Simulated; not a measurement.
# GaSb, a composed functional: a self-consistent calculation at fixed positions

Program: an electronic-structure code (development build), plane waves with its own PAW datasets. The cell matches entry 9008847 of the Crystallography Open Database, at 0.995 times its volume per atom.

## Input

Lengths are in Å, energies in eV and positions fractional. Keys for the starting density, mixing and convergence are left out.

```yaml
crystal:
  lattice:
    - [0.0, 3.054125, 3.054125]
    - [3.054125, 0.0, 3.054125]
    - [3.054125, 3.054125, 0.0]
  atoms:
    - { symbol: Ga, position: [0.0, 0.0, 0.0] }
    - { symbol: Sb, position: [0.25, 0.25, 0.25] }
kpoints:
  mp_grid: { grid: [3, 3, 3], shift: [0, 0, 0] }
magnetization:
  spin_polarized: false
scf:
  occupations: { method: fermi_dirac }
hamiltonian:
  pseudopotentials: { kind: paw }
  xc: { preset: r2scan0, exx: 0.366 }
basis:
  ecutwfc: 500
```

## Result

The hybrid ran on the mesh above. Its free energy and density were then corrected to a 5×5×5 mesh, by adding the change that an r2SCAN run showed between the two meshes.

- Free energy: -10288.2530 eV per cell, -5144.1265 eV per atom (its zero depends on the PAW datasets)
- Valence electrons: 28
- k-points at the start of the run: 4
- Spin: not polarised

Electrons near each atom are the smooth valence density's integral over a sphere (radii in Å: Ga 1.40, Sb 1.40). The spheres may overlap, only waves up to 11 Å⁻¹ are summed, and the values aren't ionic charges.

| Atom | Electrons |
|---|---|
| Ga 1 | 12.01 |
| Sb 2 | 13.28 |

Long-wave Fourier components of the smooth valence density, as its integral over the cell times exp(-iG·r), in electrons:

| h k l | d, Å | Re | Im |
|---|---|---|---|
| 0 0 1 | 3.527 | 9.85 | -10.1 |
| 0 1 0 | 3.527 | 9.85 | -10.1 |
| 1 0 0 | 3.527 | 9.85 | -10.1 |
| 1 1 1 | 3.527 | 9.85 | 10.1 |
| 0 1 1 | 3.054 | 0.13 | 0.00 |
| 1 0 1 | 3.054 | 0.13 | 0.00 |
| 1 1 0 | 3.054 | 0.13 | 0.00 |
| 0 1 -1 | 2.160 | 13.7 | 0.00 |
| 1 0 -1 | 2.160 | 13.7 | 0.00 |
| 1 1 2 | 2.160 | 13.7 | 0.00 |
| 1 2 1 | 2.160 | 13.7 | 0.00 |
| 1 -1 0 | 2.160 | 13.7 | 0.00 |
| 2 1 1 | 2.160 | 13.7 | 0.00 |
| 0 1 2 | 1.842 | 6.45 | 5.20 |

This state isn't known to be the ground state.
